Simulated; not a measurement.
# Hg3CrO, a composed functional: a self-consistent calculation at fixed positions

Program: an electronic-structure code (development build), plane waves with its own PAW datasets. The cell is a known structure type with other elements put in, at an estimated volume. It was generated, and needn't be a real material.

## Input

Lengths are in Å, energies in eV and positions fractional. Keys for the starting density, mixing and convergence are left out.

```yaml
crystal:
  lattice:
    - [4.58137519, 0.0, 0.0]
    - [0.0, 4.58137519, 0.0]
    - [0.0, 0.0, 4.58137519]
  atoms:
    - { symbol: Hg, position: [0.0, 0.5, 0.5] }
    - { symbol: Hg, position: [0.5, 0.0, 0.5] }
    - { symbol: Hg, position: [0.5, 0.5, 0.0] }
    - { symbol: Cr, position: [0.0, 0.0, 0.0], spin: 3.0 }
    - { symbol: O, position: [0.5, 0.5, 0.5] }
kpoints:
  mp_grid: { grid: [2, 2, 2], shift: [0, 0, 0] }
magnetization:
  spin_polarized: true
scf:
  occupations: { method: fermi_dirac }
hamiltonian:
  pseudopotentials: { kind: paw }
  xc:
    exchange: pbe
    correlation: pbe
    exx: { coeff: 0.35, omega: 0.127 }
basis:
  ecutwfc: 420
```

## Result

The hybrid ran on the mesh above. Its free energy and density were then corrected to a 4×4×4 mesh, by adding the change that a PBE run showed between the two meshes.

- Free energy: -45392.9073 eV per cell, -9078.5815 eV per atom (its zero depends on the PAW datasets)
- Valence electrons: 80
- k-points at the start of the run: 4
- Spin: collinear
- Total spin moment of the cell: about 4.5 μB

Electrons near each atom are the smooth valence density's integral over a sphere (radii in Å: Hg 1.40, Cr 1.40, O 0.95). The spheres may overlap, only waves up to 11 Å⁻¹ are summed, and the values aren't ionic charges. The spin moments are the program's own, from other spheres that don't overlap.

| Atom | Electrons | Spin moment, μB |
|---|---|---|
| Hg 1 | 18.52 | 0.03 |
| Hg 2 | 18.52 | 0.03 |
| Hg 3 | 18.52 | 0.03 |
| Cr 4 | 12.87 | 4.51 |
| O 5 | 5.66 | 0.57 |

Long-wave Fourier components of the smooth valence density, as its integral over the cell times exp(-iG·r), in electrons:

| h k l | d, Å | Re | Im |
|---|---|---|---|
| 0 0 1 | 4.581 | -9.78 | 0.00 |
| 0 1 0 | 4.581 | -9.78 | 0.00 |
| 1 0 0 | 4.581 | -9.78 | 0.00 |
| 0 1 1 | 3.240 | 1.28 | 0.00 |
| 0 1 -1 | 3.240 | 1.28 | 0.00 |
| 1 0 1 | 3.240 | 1.28 | 0.00 |
| 1 0 -1 | 3.240 | 1.28 | 0.00 |
| 1 1 0 | 3.240 | 1.28 | 0.00 |
| 1 -1 0 | 3.240 | 1.28 | 0.00 |
| 1 1 1 | 2.645 | 37.9 | 0.00 |
| 1 1 -1 | 2.645 | 37.9 | 0.00 |
| 1 -1 1 | 2.645 | 37.9 | 0.00 |
| 1 -1 -1 | 2.645 | 37.9 | 0.00 |
| 0 0 2 | 2.291 | 39.8 | 0.00 |

This state isn't known to be the ground state.
